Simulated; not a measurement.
# Se2LiK, BLYP: a self-consistent calculation at fixed positions

Program: an electronic-structure code (development build), plane waves with its own PAW datasets. The cell is a known structure type with other elements put in, at an estimated volume. It was generated, and needn't be a real material.

## Input

Lengths are in Å, energies in eV and positions fractional. Keys for the starting density, mixing and convergence are left out.

```yaml
crystal:
  lattice:
    - [3.963324, 0.0, 0.0]
    - [-1.981662, 3.432343, 0.0]
    - [0.0, -2.288225, 7.497763]
  atoms:
    - { symbol: Se, position: [0.2322, 0.4644, 0.6966] }
    - { symbol: Se, position: [0.7678, 0.5356, 0.3034] }
    - { symbol: Li, position: [0.5, 0.0, 0.5] }
    - { symbol: K, position: [0.0, 0.0, 0.0] }
kpoints:
  mp_grid: { grid: [5, 6, 3], shift: [0.5, 0.5, 0.5] }
magnetization:
  spin_polarized: false
scf:
  occupations: { method: fermi_dirac }
  lower_state_search: "off"
hamiltonian:
  pseudopotentials: { kind: paw }
  xc: blyp
basis:
  ecutwfc: 420
```

## Result

- Free energy: -12711.2627 eV per cell, -3177.8157 eV per atom (its zero depends on the PAW datasets)
- Energy extrapolated to zero smearing: -12711.1594 eV per cell
- Valence electrons: 44
- k-points at the start of the run: 45
- Spin: not polarised

Electrons near each atom are the smooth valence density's integral over a sphere (radii in Å: Se 1.40, Li 1.40, K 1.40). The spheres may overlap, only waves up to 11 Å⁻¹ are summed, and the values aren't ionic charges.

| Atom | Electrons |
|---|---|
| Se 1 | 14.82 |
| Se 2 | 14.82 |
| Li 3 | 2.66 |
| K 4 | 7.91 |

Long-wave Fourier components of the smooth valence density, as its integral over the cell times exp(-iG·r), in electrons:

| h k l | d, Å | Re | Im |
|---|---|---|---|
| 0 0 1 | 7.498 | -4.59 | 0.00 |
| 0 0 2 | 3.749 | -11.4 | 0.00 |
| 0 1 -1 | 3.393 | 6.27 | 0.00 |
| 1 0 0 | 3.393 | 6.27 | 0.00 |
| 1 -1 0 | 3.393 | 6.27 | 0.00 |
| 0 1 0 | 3.283 | -15.1 | 0.00 |
| 1 0 -1 | 3.283 | -15.1 | 0.00 |
| 1 -1 1 | 3.283 | -15.1 | 0.00 |
| 0 1 -2 | 2.930 | 26.1 | 0.00 |
| 1 0 1 | 2.930 | 26.1 | 0.00 |
| 1 -1 -1 | 2.930 | 26.1 | 0.00 |
| 0 1 1 | 2.729 | 13.6 | 0.00 |
| 1 0 -2 | 2.729 | 13.6 | 0.00 |
| 1 -1 2 | 2.729 | 13.6 | 0.00 |

This state isn't known to be the ground state.
